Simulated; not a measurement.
# In2Os2O6, RPBE: a self-consistent calculation at fixed positions

Program: an electronic-structure code (development build), plane waves with its own PAW datasets. The cell is a known structure type with other elements put in, at an estimated volume. It was generated, and needn't be a real material.

## Input

Lengths are in Å, energies in eV and positions fractional. Keys for the starting density, mixing and convergence are left out.

```yaml
crystal:
  lattice:
    - [3.3271072, 0.0, 0.0]
    - [-1.6635536, 2.88136304, 0.0]
    - [0.0, 0.0, 12.17539283]
  atoms:
    - { symbol: In, position: [0.0, 0.0, 0.0] }
    - { symbol: In, position: [0.0, 0.0, 0.5] }
    - { symbol: Os, position: [0.66667, 0.33333, 0.25] }
    - { symbol: Os, position: [0.33333, 0.66667, 0.75] }
    - { symbol: O, position: [0.66667, 0.33333, 0.085] }
    - { symbol: O, position: [0.33333, 0.66667, 0.585] }
    - { symbol: O, position: [0.66667, 0.33333, 0.415] }
    - { symbol: O, position: [0.33333, 0.66667, 0.915] }
    - { symbol: O, position: [0.0, 0.0, 0.25] }
    - { symbol: O, position: [0.0, 0.0, 0.75] }
kpoints:
  mp_grid: { grid: [6, 6, 2], shift: [0.0, 0.0, 0.0] }
magnetization:
  spin_polarized: false
scf:
  occupations: { method: fermi_dirac }
  lower_state_search: "off"
hamiltonian:
  pseudopotentials: { kind: paw }
  xc: rpbe
basis:
  ecutwfc: 420
```

## Result

- Free energy: -37414.8466 eV per cell, -3741.4847 eV per atom (its zero depends on the PAW datasets)
- Energy extrapolated to zero smearing: -37414.7637 eV per cell
- Valence electrons: 94
- k-points at the start of the run: 14
- Spin: not polarised

Electrons near each atom are the smooth valence density's integral over a sphere (radii in Å: In 1.40, Os 1.40, O 0.95). The spheres may overlap, only waves up to 11 Å⁻¹ are summed, and the values aren't ionic charges.

| Atom | Electrons |
|---|---|
| In 1 | 11.67 |
| In 2 | 11.67 |
| Os 3 | 15.53 |
| Os 4 | 15.53 |
| O 5 | 5.77 |
| O 6 | 5.77 |
| O 7 | 5.77 |
| O 8 | 5.77 |
| O 9 | 5.90 |
| O 10 | 5.90 |

Long-wave Fourier components of the smooth valence density, as its integral over the cell times exp(-iG·r), in electrons:

| h k l | d, Å | Re | Im |
|---|---|---|---|
| 0 0 2 | 6.088 | -5.49 | 0.00 |
| 0 0 4 | 3.044 | 32.6 | 0.00 |
| 0 1 0 | 2.881 | 5.71 | 0.00 |
| 1 0 0 | 2.881 | 5.71 | 0.00 |
| 1 -1 0 | 2.881 | 5.71 | 0.00 |
| 0 1 1 | 2.804 | -22.2 | 0.00 |
| 0 1 -1 | 2.804 | 22.2 | 0.00 |
| 1 0 1 | 2.804 | 22.2 | 0.00 |
| 1 0 -1 | 2.804 | -22.2 | 0.00 |
| 1 -1 1 | 2.804 | -22.2 | 0.00 |
| 1 -1 -1 | 2.804 | 22.2 | 0.00 |
| 0 1 2 | 2.604 | 9.09 | 0.00 |
| 0 1 -2 | 2.604 | 9.09 | 0.00 |
| 1 0 2 | 2.604 | 9.09 | 0.00 |

This state isn't known to be the ground state.
